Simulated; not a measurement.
# C8Nb6Rh2, r2SCAN: a self-consistent calculation at fixed positions

Program: an electronic-structure code (development build), plane waves with its own PAW datasets. The cell is a known structure type with other elements put in, then strained and with its atoms displaced. It was generated, and needn't be a real material.

## Input

Lengths are in Å, energies in eV and positions fractional. Keys for the starting density, mixing and convergence are left out.

```yaml
crystal:
  lattice:
    - [5.362609, 0.042061, 0.079653]
    - [2.635283, -5.706885, 0.156041]
    - [1.408798, 0.113709, -5.168726]
  atoms:
    - { symbol: C, position: [0.297474, 0.247895, 0.930942] }
    - { symbol: C, position: [0.448366, 0.255354, 0.065208] }
    - { symbol: C, position: [0.698959, 0.739703, 0.069926] }
    - { symbol: C, position: [0.542529, 0.747393, 0.918727] }
    - { symbol: Nb, position: [0.295172, 0.377115, 0.513895] }
    - { symbol: Nb, position: [0.701441, 0.609169, 0.496709] }
    - { symbol: Nb, position: [0.738133, 0.016917, 0.751454] }
    - { symbol: Nb, position: [0.236405, 0.008593, 0.249931] }
    - { symbol: C, position: [0.034624, 0.741903, 0.429411] }
    - { symbol: C, position: [0.188157, 0.74841, 0.59014] }
    - { symbol: C, position: [0.947782, 0.263606, 0.573329] }
    - { symbol: C, position: [0.780247, 0.258058, 0.431115] }
    - { symbol: Rh, position: [0.26099, 0.988151, 0.733202] }
    - { symbol: Rh, position: [0.720435, 0.002163, 0.26057] }
    - { symbol: Nb, position: [0.207277, 0.617729, 0.997097] }
    - { symbol: Nb, position: [0.810394, 0.387579, 0.994751] }
kpoints:
  mp_grid: { grid: [4, 3, 4], shift: [0.5, 0.5, 0.5] }
magnetization:
  spin_polarized: false
scf:
  occupations: { method: fermi_dirac, width: 0.021 }
  lower_state_search: "off"
hamiltonian:
  pseudopotentials: { kind: paw }
  xc: r2scan
basis:
  ecutwfc: 500
```

## Result

- Free energy: -42222.8930 eV per cell, -2638.9308 eV per atom (its zero depends on the PAW datasets)
- Energy extrapolated to zero smearing: -42222.8898 eV per cell
- Valence electrons: 144
- k-points at the start of the run: 24
- Spin: not polarised

Electrons near each atom are the smooth valence density's integral over a sphere (radii in Å: C 1.06, Nb 1.40, Rh 1.40). The spheres may overlap, only waves up to 11 Å⁻¹ are summed, and the values aren't ionic charges.

| Atom | Electrons |
|---|---|
| C 1 | 4.87 |
| C 2 | 4.87 |
| C 3 | 4.67 |
| C 4 | 4.73 |
| Nb 5 | 11.84 |
| Nb 6 | 11.92 |
| Nb 7 | 11.99 |
| Nb 8 | 11.91 |
| C 9 | 4.54 |
| C 10 | 4.61 |
| C 11 | 4.69 |
| C 12 | 4.65 |
| Rh 13 | 17.38 |
| Rh 14 | 17.25 |
| Nb 15 | 11.81 |
| Nb 16 | 11.84 |

Long-wave Fourier components of the smooth valence density, as its integral over the cell times exp(-iG·r), in electrons:

| h k l | d, Å | Re | Im |
|---|---|---|---|
| 0 1 0 | 5.724 | 17.9 | -1.24 |
| 0 0 1 | 5.186 | -2.17 | 1.90 |
| 1 0 0 | 4.740 | -3.00 | -0.27 |
| 1 1 0 | 4.721 | -2.76 | -1.00 |
| 1 0 1 | 4.019 | 10.3 | -0.33 |
| 1 1 1 | 3.923 | 12.6 | 2.47 |
| 0 1 -1 | 3.923 | -1.67 | 1.45 |
| 0 1 1 | 3.768 | -2.27 | -0.09 |
| 1 1 -1 | 3.176 | -8.41 | -2.14 |
| 1 0 -1 | 3.139 | -13.4 | -0.68 |
| 1 -1 0 | 3.083 | -4.32 | -0.88 |
| 1 2 0 | 3.068 | 0.15 | 2.24 |
| 1 -1 1 | 2.888 | -6.96 | -0.16 |
| 0 2 0 | 2.862 | 18.3 | -0.72 |

This state isn't known to be the ground state.
